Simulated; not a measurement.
# F2S2Er2, r2SCAN +U: a self-consistent calculation at fixed positions

Program: an electronic-structure code (development build), plane waves with its own PAW datasets. The cell matches entry 1532174 of the Crystallography Open Database, at 0.990 times its volume per atom.

## Input

Lengths are in Å, energies in eV and positions fractional. Keys for the starting density, mixing and convergence are left out.

```yaml
crystal:
  lattice:
    - [3.73379919, 0.0, 0.0]
    - [0.0, 3.73379919, 0.0]
    - [0.0, 0.0, 6.79102732]
  atoms:
    - { symbol: F, position: [0.75, 0.25, 0.0] }
    - { symbol: F, position: [0.25, 0.75, 0.0] }
    - { symbol: S, position: [0.25, 0.25, 0.6449] }
    - { symbol: S, position: [0.75, 0.75, 0.3551] }
    - { symbol: Er, position: [0.25, 0.25, 0.22864], spin: 3.0 }
    - { symbol: Er, position: [0.75, 0.75, 0.77136], spin: -3.0 }
kpoints:
  mp_grid: { grid: [5, 5, 3], shift: [0.0, 0.0, 0.5] }
magnetization:
  spin_polarized: true
scf:
  occupations: { method: fermi_dirac }
hamiltonian:
  pseudopotentials: { kind: paw }
  xc: r2scan
  hubbard:
    projectors: all-electron-ortho-atomic
    sites: [{ species: Er, l: f, u_eff: 5.18 }]
basis:
  ecutwfc: 500
```

## Result

- Free energy: -27643.9819 eV per cell, -4607.3303 eV per atom (its zero depends on the PAW datasets)
- Energy extrapolated to zero smearing: -27643.9819 eV per cell
- Valence electrons: 70
- k-points at the start of the run: 38 (the crystal's symmetry wasn't imposed)
- Spin: collinear
- Total spin moment of the cell: about 0.0 μB

Electrons near each atom are the smooth valence density's integral over a sphere (radii in Å: F 0.96, S 1.32, Er 1.40). The spheres may overlap, only waves up to 11 Å⁻¹ are summed, and the values aren't ionic charges. The spin moments are the program's own, from other spheres that don't overlap.

| Atom | Electrons | Spin moment, μB |
|---|---|---|
| F 1 | 6.77 | 0.00 |
| F 2 | 6.77 | 0.00 |
| S 3 | 5.52 | 0.01 |
| S 4 | 5.52 | -0.01 |
| Er 5 | 19.72 | 2.99 |
| Er 6 | 19.72 | -2.99 |

Long-wave Fourier components of the smooth valence density, as its integral over the cell times exp(-iG·r), in electrons:

| h k l | d, Å | Re | Im |
|---|---|---|---|
| 0 0 1 | 6.791 | 12.2 | 0.00 |
| 0 0 2 | 3.396 | -19.9 | 0.00 |
| 0 1 1 | 3.272 | -25.0 | -0.01 |
| 0 1 -1 | 3.272 | 25.0 | 0.01 |
| 1 0 1 | 3.272 | -25.0 | 0.00 |
| 1 0 -1 | 3.272 | 25.0 | 0.00 |
| 1 1 0 | 2.640 | -20.2 | -0.02 |
| 1 -1 0 | 2.640 | 20.2 | -0.02 |
| 0 1 2 | 2.512 | -10.2 | 0.00 |
| 0 1 -2 | 2.512 | 10.2 | 0.00 |
| 1 0 2 | 2.512 | -10.2 | 0.00 |
| 1 0 -2 | 2.512 | 10.2 | 0.00 |
| 1 1 1 | 2.461 | 8.55 | 0.00 |
| 1 1 -1 | 2.461 | 8.55 | 0.00 |

This state isn't known to be the ground state. An open f shell has many self-consistent states, and a run often ends in a higher one.
